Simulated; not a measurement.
# Tl3Pr, r2SCAN0: a self-consistent calculation at fixed positions

Program: an electronic-structure code (development build), plane waves with its own PAW datasets. The cell is a known structure type with other elements put in, at an estimated volume. It was generated, and needn't be a real material.

## Input

Lengths are in Å, energies in eV and positions fractional. Keys for the starting density, mixing and convergence are left out.

```yaml
crystal:
  lattice:
    - [4.6878095, 0.0, 0.0]
    - [0.0, 4.6878095, 0.0]
    - [0.0, 0.0, 4.6878095]
  atoms:
    - { symbol: Tl, position: [0.0, 0.5, 0.5] }
    - { symbol: Tl, position: [0.5, 0.0, 0.5] }
    - { symbol: Tl, position: [0.5, 0.5, 0.0] }
    - { symbol: Pr, position: [0.0, 0.0, 0.0], spin: 2.0 }
kpoints:
  mp_grid: { grid: [2, 2, 2], shift: [0, 0, 0] }
magnetization:
  spin_polarized: true
scf:
  occupations: { method: fermi_dirac }
hamiltonian:
  pseudopotentials: { kind: paw }
  xc: r2scan0
basis:
  ecutwfc: 500
```

## Result

The hybrid ran on the mesh above. Its free energy and density were then corrected to a 4×4×4 mesh, by adding the change that an r2SCAN run showed between the two meshes.

- Free energy: -41317.1091 eV per cell, -10329.2773 eV per atom (its zero depends on the PAW datasets)
- Valence electrons: 52
- Spin: collinear
- Total spin moment of the cell: about 2.2 μB

Electrons near each atom are the smooth valence density's integral over a sphere (radii in Å: Tl 1.40, Pr 1.40). The spheres may overlap, only waves up to 11 Å⁻¹ are summed, and the values aren't ionic charges. The spin moments are the program's own, from other spheres that don't overlap.

| Atom | Electrons | Spin moment, μB |
|---|---|---|
| Tl 1 | 11.38 | -0.01 |
| Tl 2 | 11.36 | 0.07 |
| Tl 3 | 11.38 | -0.01 |
| Pr 4 | 10.41 | 2.09 |

Long-wave Fourier components of the smooth valence density, as its integral over the cell times exp(-iG·r), in electrons:

| h k l | d, Å | Re | Im |
|---|---|---|---|
| 0 0 1 | 4.688 | -0.93 | 0.00 |
| 0 1 0 | 4.688 | -1.01 | 0.00 |
| 1 0 0 | 4.688 | -0.93 | 0.00 |
| 0 1 1 | 3.315 | -1.42 | 0.00 |
| 0 1 -1 | 3.315 | -1.42 | 0.00 |
| 1 0 1 | 3.315 | -1.44 | 0.00 |
| 1 0 -1 | 3.315 | -1.42 | 0.00 |
| 1 1 0 | 3.315 | -1.42 | 0.00 |
| 1 -1 0 | 3.315 | -1.42 | 0.00 |
| 1 1 1 | 2.707 | 23.1 | 0.00 |
| 1 1 -1 | 2.707 | 23.1 | 0.00 |
| 1 -1 1 | 2.707 | 23.1 | 0.00 |
| 1 -1 -1 | 2.707 | 23.1 | 0.00 |
| 0 0 2 | 2.344 | 18.6 | 0.00 |

This state isn't known to be the ground state. A hybrid can settle in a wrong state on a partly filled d or f shell, so these values are doubtful.
